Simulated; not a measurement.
# FeF6Rb2K, r2SCAN: a self-consistent calculation at fixed positions

Program: an electronic-structure code (development build), plane waves with its own PAW datasets. The cell is strained, with displaced atoms. It was generated, and needn't be a real material.

## Input

Lengths are in Å, energies in eV and positions fractional. Keys for the starting density, mixing and convergence are left out.

```yaml
crystal:
  lattice:
    - [0.027665, 4.290474, 4.350927]
    - [4.57494, -0.147502, 4.526095]
    - [4.305206, 4.195907, 0.122232]
  atoms:
    - { symbol: Fe, position: [0.998213, 0.998388, 0.999418] }
    - { symbol: F, position: [0.791662, 0.196815, 0.215314] }
    - { symbol: F, position: [0.227911, 0.769786, 0.211815] }
    - { symbol: F, position: [0.214456, 0.785606, 0.798676] }
    - { symbol: F, position: [0.782899, 0.231235, 0.766259] }
    - { symbol: F, position: [0.202727, 0.208027, 0.808377] }
    - { symbol: F, position: [0.802231, 0.790226, 0.211312] }
    - { symbol: Rb, position: [0.244682, 0.257088, 0.275021] }
    - { symbol: Rb, position: [0.748361, 0.759922, 0.744856] }
    - { symbol: K, position: [0.515294, 0.513149, 0.472873] }
kpoints:
  mp_grid: { grid: [4, 4, 4], shift: [0.0, 0.0, 0.5] }
magnetization:
  spin_polarized: false
scf:
  occupations: { method: cold, width: 0.2132 }
  lower_state_search: "off"
hamiltonian:
  pseudopotentials: { kind: paw }
  xc: r2scan
basis:
  ecutwfc: 500
```

## Result

- Free energy: -17452.2761 eV per cell, -1745.2276 eV per atom (its zero depends on the PAW datasets)
- Energy extrapolated to zero smearing: -17452.2616 eV per cell
- Valence electrons: 85
- k-points at the start of the run: 32
- Spin: not polarised

Electrons near each atom are the smooth valence density's integral over a sphere (radii in Å: Fe 1.40, F 0.96, Rb 1.40, K 1.40). The spheres may overlap, only waves up to 11 Å⁻¹ are summed, and the values aren't ionic charges.

| Atom | Electrons |
|---|---|
| Fe 1 | 17.29 |
| F 2 | 6.76 |
| F 3 | 6.74 |
| F 4 | 6.76 |
| F 5 | 6.73 |
| F 6 | 6.76 |
| F 7 | 6.78 |
| Rb 8 | 7.45 |
| Rb 9 | 7.45 |
| K 10 | 7.92 |

Long-wave Fourier components of the smooth valence density, as its integral over the cell times exp(-iG·r), in electrons:

| h k l | d, Å | Re | Im |
|---|---|---|---|
| 0 1 0 | 5.274 | 15.5 | 0.91 |
| 1 1 1 | 5.043 | 17.8 | 0.11 |
| 1 0 0 | 5.005 | 16.3 | 0.61 |
| 0 0 1 | 4.862 | 15.0 | -1.26 |
| 0 1 1 | 4.414 | 22.4 | 2.14 |
| 1 1 0 | 4.370 | 22.4 | -0.42 |
| 1 0 1 | 4.312 | 21.1 | -1.04 |
| 1 2 1 | 3.215 | 17.8 | -0.89 |
| 1 -1 0 | 3.172 | 16.3 | 1.45 |
| 0 1 -1 | 3.084 | 15.9 | 0.09 |
| 2 1 1 | 3.055 | 16.4 | -0.20 |
| 1 0 -1 | 3.006 | 16.7 | -2.36 |
| 1 1 2 | 3.003 | 15.7 | -2.16 |
| 0 2 1 | 2.750 | 1.84 | -0.43 |

This state isn't known to be the ground state.
